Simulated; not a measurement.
# Na6C2S8, a composed functional: a self-consistent calculation at fixed positions

Program: an electronic-structure code (development build), plane waves with its own PAW datasets. The cell is a known structure type with other elements put in, at an estimated volume. It was generated, and needn't be a real material.

## Input

Lengths are in Å, energies in eV and positions fractional. Keys for the starting density, mixing and convergence are left out.

```yaml
crystal:
  lattice:
    - [6.868422, 0.0, 0.0]
    - [0.0, 6.868422, 0.0]
    - [0.0, 0.0, 6.991307]
  atoms:
    - { symbol: Na, position: [0.0, 0.5, 0.4281] }
    - { symbol: Na, position: [0.5, 0.0, 0.5719] }
    - { symbol: Na, position: [0.5, 0.0, 0.0719] }
    - { symbol: Na, position: [0.0, 0.5, 0.9281] }
    - { symbol: Na, position: [0.0, 0.0, 0.0] }
    - { symbol: Na, position: [0.5, 0.5, 0.5] }
    - { symbol: C, position: [0.0, 0.0, 0.5] }
    - { symbol: C, position: [0.5, 0.5, 0.0] }
    - { symbol: S, position: [0.31409, 0.34547, 0.16605] }
    - { symbol: S, position: [0.34547, 0.68591, 0.83395] }
    - { symbol: S, position: [0.68591, 0.65453, 0.16605] }
    - { symbol: S, position: [0.65453, 0.31409, 0.83395] }
    - { symbol: S, position: [0.81409, 0.15453, 0.33395] }
    - { symbol: S, position: [0.84547, 0.81409, 0.66605] }
    - { symbol: S, position: [0.18591, 0.84547, 0.33395] }
    - { symbol: S, position: [0.15453, 0.18591, 0.66605] }
kpoints:
  mp_grid: { grid: [3, 3, 3], shift: [0.0, 0.0, 0.5] }
magnetization:
  spin_polarized: false
scf:
  occupations: { method: fermi_dirac }
  lower_state_search: "off"
hamiltonian:
  pseudopotentials: { kind: paw }
  xc: { exchange: r2scan, correlation: pbesol }
basis:
  ecutwfc: 500
```

## Result

- Free energy: -16722.8573 eV per cell, -1045.1786 eV per atom (its zero depends on the PAW datasets)
- Energy extrapolated to zero smearing: -16722.6934 eV per cell
- Valence electrons: 110
- k-points at the start of the run: 6
- Spin: not polarised

Electrons near each atom are the smooth valence density's integral over a sphere (radii in Å: Na 1.40, C 1.06, S 1.32). The spheres may overlap, only waves up to 11 Å⁻¹ are summed, and the values aren't ionic charges.

| Atom | Electrons |
|---|---|
| Na 1 | 8.27 |
| Na 2 | 8.27 |
| Na 3 | 8.27 |
| Na 4 | 8.27 |
| Na 5 | 8.23 |
| Na 6 | 8.23 |
| C 7 | 3.50 |
| C 8 | 3.50 |
| S 9 | 5.25 |
| S 10 | 5.25 |
| S 11 | 5.25 |
| S 12 | 5.25 |
| S 13 | 5.25 |
| S 14 | 5.25 |
| S 15 | 5.25 |
| S 16 | 5.25 |

Long-wave Fourier components of the smooth valence density, as its integral over the cell times exp(-iG·r), in electrons:

| h k l | d, Å | Re | Im |
|---|---|---|---|
| 0 1 1 | 4.900 | 0.76 | 0.00 |
| 0 1 -1 | 4.900 | 0.76 | 0.00 |
| 1 0 1 | 4.900 | 0.76 | 0.00 |
| 1 0 -1 | 4.900 | 0.76 | 0.00 |
| 1 1 0 | 4.857 | -1.54 | 0.00 |
| 1 -1 0 | 4.857 | -1.54 | 0.00 |
| 0 0 2 | 3.496 | 23.4 | 0.00 |
| 0 2 0 | 3.434 | 33.3 | 0.00 |
| 2 0 0 | 3.434 | 33.3 | 0.00 |
| 0 1 2 | 3.115 | 0.00 | -19.6 |
| 0 1 -2 | 3.115 | 0.00 | 19.6 |
| 1 0 2 | 3.115 | 0.00 | 19.6 |
| 1 0 -2 | 3.115 | 0.00 | -19.6 |
| 0 2 1 | 3.082 | 0.00 | -3.17 |

This state isn't known to be the ground state.
